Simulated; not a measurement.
# W2Te2Co2, a composed functional: a self-consistent calculation at fixed positions

Program: an electronic-structure code (development build), plane waves with its own PAW datasets. The cell is a known structure type with other elements put in, at an estimated volume. It was generated, and needn't be a real material.

## Input

Lengths are in Å, energies in eV and positions fractional. Keys for the starting density, mixing and convergence are left out.

```yaml
crystal:
  lattice:
    - [5.246568, 0.0, 0.0]
    - [0.0, 5.055246, 0.0]
    - [0.0, 0.0, 8.848881]
  atoms:
    - { symbol: W, position: [0.0, 0.0, 0.5498] }
    - { symbol: W, position: [0.5, 0.5, 0.4502] }
    - { symbol: Te, position: [0.0, 0.0, 0.0127] }
    - { symbol: Te, position: [0.5, 0.5, 0.9873] }
    - { symbol: Co, position: [0.0, 0.5, 0.2725] }
    - { symbol: Co, position: [0.5, 0.0, 0.7275] }
kpoints:
  mp_grid: { grid: [2, 2, 1], shift: [0, 0, 0] }
magnetization:
  spin_polarized: false
scf:
  occupations: { method: gaussian, width: 0.0442 }
hamiltonian:
  pseudopotentials: { kind: paw }
  xc:
    exchange: pbe
    correlation: pbe
    exx: { coeff: 0.111, omega: 0.274 }
basis:
  ecutwfc: 420
```

## Result

The hybrid ran on the mesh above. Its free energy and density were then corrected to a 4×4×2 mesh, by adding the change that a PBE run showed between the two meshes.

- Free energy: -44963.7283 eV per cell, -7493.9547 eV per atom (its zero depends on the PAW datasets)
- Valence electrons: 94
- k-points at the start of the run: 4
- Spin: not polarised

Electrons near each atom are the smooth valence density's integral over a sphere (radii in Å: W 1.40, Te 1.40, Co 1.39). The spheres may overlap, only waves up to 11 Å⁻¹ are summed, and the values aren't ionic charges.

| Atom | Electrons |
|---|---|
| W 1 | 11.61 |
| W 2 | 11.61 |
| Te 3 | 13.76 |
| Te 4 | 13.76 |
| Co 5 | 15.85 |
| Co 6 | 15.85 |

Long-wave Fourier components of the smooth valence density, as its integral over the cell times exp(-iG·r), in electrons:

| h k l | d, Å | Re | Im |
|---|---|---|---|
| 0 0 1 | 8.849 | 0.62 | 0.00 |
| 1 0 1 | 4.513 | 0.00 | -24.8 |
| 1 0 -1 | 4.513 | 0.00 | 24.8 |
| 0 0 2 | 4.424 | 12.1 | 0.00 |
| 0 1 1 | 4.389 | 0.00 | 32.9 |
| 0 1 -1 | 4.389 | 0.00 | -32.9 |
| 1 1 0 | 3.640 | 11.5 | 0.00 |
| 1 -1 0 | 3.640 | 11.5 | 0.00 |
| 1 0 2 | 3.382 | 0.00 | -4.98 |
| 1 0 -2 | 3.382 | 0.00 | 4.98 |
| 1 1 1 | 3.367 | 8.90 | 0.00 |
| 1 1 -1 | 3.367 | 8.90 | 0.00 |
| 1 -1 1 | 3.367 | 8.90 | 0.00 |
| 1 -1 -1 | 3.367 | 8.90 | 0.00 |

This state isn't known to be the ground state.
